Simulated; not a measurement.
# Cu4Pb2O4, a composed functional: a self-consistent calculation at fixed positions

Program: an electronic-structure code (development build), plane waves with its own PAW datasets. The cell matches entry 1535315 of the Crystallography Open Database, at 0.993 times its volume per atom.

## Input

Lengths are in Å, energies in eV and positions fractional. Keys for the starting density, mixing and convergence are left out.

```yaml
crystal:
  lattice:
    - [4.10140706, 4.13477697, 0.0]
    - [4.10140706, -4.13477697, 0.0]
    - [4.06314887, 0.0, -4.41538355]
  atoms:
    - { symbol: Cu, position: [0.0, 0.0, 0.0] }
    - { symbol: Cu, position: [0.0, 0.0, 0.5] }
    - { symbol: Pb, position: [0.3725, 0.6275, 0.75] }
    - { symbol: Pb, position: [0.6275, 0.3725, 0.25] }
    - { symbol: O, position: [0.3541, 0.9875, 0.7899] }
    - { symbol: O, position: [0.0125, 0.6459, 0.7101] }
    - { symbol: O, position: [0.6459, 0.0125, 0.2101] }
    - { symbol: O, position: [0.9875, 0.3541, 0.2899] }
    - { symbol: Cu, position: [0.5, 0.0, 0.0] }
    - { symbol: Cu, position: [0.0, 0.5, 0.5] }
kpoints:
  mp_grid: { grid: [4, 4, 4], shift: [0.0, 0.0, 0.0] }
magnetization:
  spin_polarized: false
scf:
  occupations: { method: fermi_dirac }
  lower_state_search: "off"
hamiltonian:
  pseudopotentials: { kind: paw }
  xc:
    exchange: { pbe: { weight: 1.0, kappa: 0.92, mu: 0.2643 } }
    correlation: lda
basis:
  ecutwfc: 420
```

## Result

- Free energy: -53190.0173 eV per cell, -5319.0017 eV per atom (its zero depends on the PAW datasets)
- Energy extrapolated to zero smearing: -53190.0169 eV per cell
- Valence electrons: 128
- k-points at the start of the run: 24
- Spin: not polarised

Electrons near each atom are the smooth valence density's integral over a sphere (radii in Å: Cu 1.40, Pb 1.40, O 0.95). The spheres may overlap, only waves up to 11 Å⁻¹ are summed, and the values aren't ionic charges.

| Atom | Electrons |
|---|---|
| Cu 1 | 18.96 |
| Cu 2 | 18.96 |
| Pb 3 | 12.00 |
| Pb 4 | 12.00 |
| O 5 | 5.77 |
| O 6 | 5.77 |
| O 7 | 5.77 |
| O 8 | 5.77 |
| Cu 9 | 19.00 |
| Cu 10 | 19.00 |

Long-wave Fourier components of the smooth valence density, as the integral over the cell of the density times exp(-iG·r), in electrons:

| h k l | d, Å | Re | Im |
|---|---|---|---|
| 1 0 0 | 4.875 | 23.3 | 0.00 |
| 0 1 0 | 4.875 | 23.3 | 0.00 |
| 0 1 1 | 4.848 | 13.9 | 0.00 |
| 1 0 1 | 4.848 | -13.9 | 0.00 |
| 1 -1 0 | 4.135 | -14.4 | 0.00 |
| 1 -1 1 | 3.018 | -2.06 | 0.00 |
| 1 -1 -1 | 3.018 | 2.06 | 0.00 |
| 1 1 0 | 3.018 | 5.27 | 0.00 |
| 1 1 2 | 2.992 | 0.72 | 0.00 |
| 0 2 1 | 2.912 | 24.2 | 0.00 |
| 2 0 1 | 2.912 | -24.2 | 0.00 |
| 0 1 -1 | 2.634 | 46.7 | 0.00 |
| 1 0 -1 | 2.634 | -46.7 | 0.00 |
| 0 1 2 | 2.621 | 36.3 | 0.00 |

This state isn't known to be the ground state.
